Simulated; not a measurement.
# Se2Mn2, PBE: a self-consistent calculation at fixed positions

Program: an electronic-structure code (development build), plane waves with its own PAW datasets. The cell is a known structure type with other elements put in, at an estimated volume. It was generated, and needn't be a real material.

## Input

Lengths are in Å, energies in eV and positions fractional. Keys for the starting density, mixing and convergence are left out.

```yaml
crystal:
  lattice:
    - [3.879853, 0.0, 0.0]
    - [0.0, 3.879853, 0.0]
    - [0.0, 0.0, 5.658179]
  atoms:
    - { symbol: Se, position: [0.0, 0.5, 0.2655] }
    - { symbol: Se, position: [0.5, 0.0, 0.7345] }
    - { symbol: Mn, position: [0.0, 0.0, 0.0], spin: 4.44, spin_axis: [0.0, 0.0, 1.0] }
    - { symbol: Mn, position: [0.5, 0.5, 0.0], spin: 4.44, spin_axis: [0.84795, 0.0, 0.53007] }
kpoints:
  mp_grid: { grid: [5, 5, 3], shift: [0.5, 0.5, 0.5] }
magnetization:
  noncollinear: true
  spin_orbit: false
scf:
  occupations: { method: fermi_dirac, width: 0.0433 }
hamiltonian:
  pseudopotentials: { kind: paw }
  xc: pbe
basis:
  ecutwfc: 420
```

## Result

The moments were held by a constraint that the input above leaves out: spin_locking {"lock_directions": true}.

- Free energy: -18736.9431 eV per cell, -4684.2358 eV per atom (its zero depends on the PAW datasets)
- Energy extrapolated to zero smearing: -18736.9366 eV per cell
- Valence electrons: 62
- k-points at the start of the run: 12
- Spin: spinor wavefunctions
- Total spin moment of the cell: about (2.4, 0.0, 4.4) μB

Electrons near each atom are the smooth valence density's integral over a sphere (radii in Å: Se 1.40, Mn 1.40). The spheres may overlap, only waves up to 11 Å⁻¹ are summed, and the values aren't ionic charges. The spin moments are the program's own, under a smooth weight round each atom that overlaps its neighbours', so an atom can show some of a neighbour's spin and they needn't add up to the total.

| Atom | Electrons | Spin moment (x, y, z), μB |
|---|---|---|
| Se 1 | 15.14 | 0.01, 0.00, 0.01 |
| Se 2 | 15.14 | 0.01, 0.00, 0.01 |
| Mn 3 | 14.55 | 0.01, 0.00, 2.60 |
| Mn 4 | 14.55 | 2.19, 0.00, 1.39 |

Long-wave Fourier components of the smooth valence density, as its integral over the cell times exp(-iG·r), in electrons:

| h k l | d, Å | Re | Im |
|---|---|---|---|
| 0 0 1 | 5.658 | 23.8 | 0.00 |
| 0 1 1 | 3.200 | 0.00 | 22.5 |
| 0 1 -1 | 3.200 | 0.00 | -22.5 |
| 1 0 1 | 3.200 | 0.00 | -22.5 |
| 1 0 -1 | 3.200 | 0.00 | 22.5 |
| 0 0 2 | 2.829 | -0.42 | 0.00 |
| 1 1 0 | 2.744 | -0.95 | 0.00 |
| 1 -1 0 | 2.744 | -0.95 | 0.00 |
| 1 1 1 | 2.469 | 19.9 | 0.00 |
| 1 1 -1 | 2.469 | 19.9 | 0.00 |
| 1 -1 1 | 2.469 | 19.9 | 0.00 |
| 1 -1 -1 | 2.469 | 19.9 | 0.00 |
| 0 1 2 | 2.286 | 0.00 | -3.29 |
| 0 1 -2 | 2.286 | 0.00 | 3.29 |
